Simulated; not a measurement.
# Cd2Ge2Li4S8, a composed functional: a self-consistent calculation at fixed positions

Program: an electronic-structure code (development build), plane waves with its own PAW datasets. The cell is a known structure type with other elements put in, at an estimated volume, with no exact symmetry. It was generated, and needn't be a real material.

## Input

Lengths are in Å, energies in eV and positions fractional. Keys for the starting density, mixing and convergence are left out.

```yaml
crystal:
  lattice:
    - [8.11468306, 0.18809944, 0.0795163]
    - [0.16652089, 7.25723816, 0.10982679]
    - [0.06545141, 0.10211414, 6.16142811]
  atoms:
    - { symbol: Cd, position: [0.97099, 0.851324, 0.369584] }
    - { symbol: Cd, position: [0.505792, 0.135403, 0.870952] }
    - { symbol: Ge, position: [0.492749, 0.859573, 0.362989] }
    - { symbol: Ge, position: [0.006285, 0.164959, 0.877757] }
    - { symbol: Li, position: [0.763909, 0.661194, 0.884724] }
    - { symbol: Li, position: [0.765625, 0.326723, 0.362228] }
    - { symbol: Li, position: [0.235116, 0.685683, 0.879411] }
    - { symbol: Li, position: [0.2668, 0.331118, 0.400153] }
    - { symbol: S, position: [0.998183, 0.853672, 0.780832] }
    - { symbol: S, position: [0.503593, 0.155956, 0.292268] }
    - { symbol: S, position: [0.733727, 0.670115, 0.256783] }
    - { symbol: S, position: [0.75719, 0.319432, 0.748683] }
    - { symbol: S, position: [0.2727, 0.69234, 0.25536] }
    - { symbol: S, position: [0.225983, 0.344976, 0.747154] }
    - { symbol: S, position: [0.49294, 0.819104, 0.729513] }
    - { symbol: S, position: [0.008009, 0.204322, 0.212485] }
kpoints:
  mp_grid: { grid: [3, 3, 3], shift: [0.5, 0.0, 0.0] }
magnetization:
  spin_polarized: false
scf:
  occupations: { method: fermi_dirac }
  lower_state_search: "off"
hamiltonian:
  pseudopotentials: { kind: paw }
  xc: { exchange: b88, correlation: lda }
basis:
  ecutwfc: 420
```

## Result

- Free energy: -33560.4791 eV per cell, -2097.5299 eV per atom (its zero depends on the PAW datasets)
- Energy extrapolated to zero smearing: -33560.4791 eV per cell
- Valence electrons: 128
- k-points at the start of the run: 14
- Spin: not polarised

Electrons near each atom are the smooth valence density's integral over a sphere (radii in Å: Cd 1.40, Ge 1.40, Li 1.40, S 1.32). The spheres may overlap, only waves up to 11 Å⁻¹ are summed, and the values aren't ionic charges.

| Atom | Electrons |
|---|---|
| Cd 1 | 18.67 |
| Cd 2 | 18.70 |
| Ge 3 | 13.11 |
| Ge 4 | 13.14 |
| Li 5 | 2.74 |
| Li 6 | 2.85 |
| Li 7 | 2.87 |
| Li 8 | 2.94 |
| S 9 | 5.39 |
| S 10 | 5.45 |
| S 11 | 5.36 |
| S 12 | 5.35 |
| S 13 | 5.32 |
| S 14 | 5.35 |
| S 15 | 5.41 |
| S 16 | 5.52 |

Long-wave Fourier components of the smooth valence density, as the integral over the cell of the density times exp(-iG·r), in electrons:

| h k l | d, Å | Re | Im |
|---|---|---|---|
| 1 0 0 | 8.107 | -0.10 | 2.69 |
| 0 1 0 | 7.249 | 33.1 | -0.18 |
| 0 0 1 | 6.158 | 0.66 | -0.61 |
| 1 1 0 | 5.530 | -4.56 | 5.85 |
| 1 -1 0 | 5.285 | -2.27 | -3.06 |
| 1 0 1 | 4.950 | -0.64 | -6.46 |
| 1 0 -1 | 4.859 | -4.95 | 3.92 |
| 0 1 1 | 4.767 | 28.2 | -25.5 |
| 0 1 -1 | 4.623 | -27.1 | -24.3 |
| 1 1 1 | 4.192 | -1.83 | -6.09 |
| 2 0 0 | 4.053 | 43.9 | 4.82 |
| 1 1 -1 | 4.041 | -1.88 | -0.61 |
| 1 -1 -1 | 4.031 | -4.92 | 6.68 |
| 1 -1 1 | 3.991 | -5.34 | -5.16 |

This state isn't known to be the ground state.
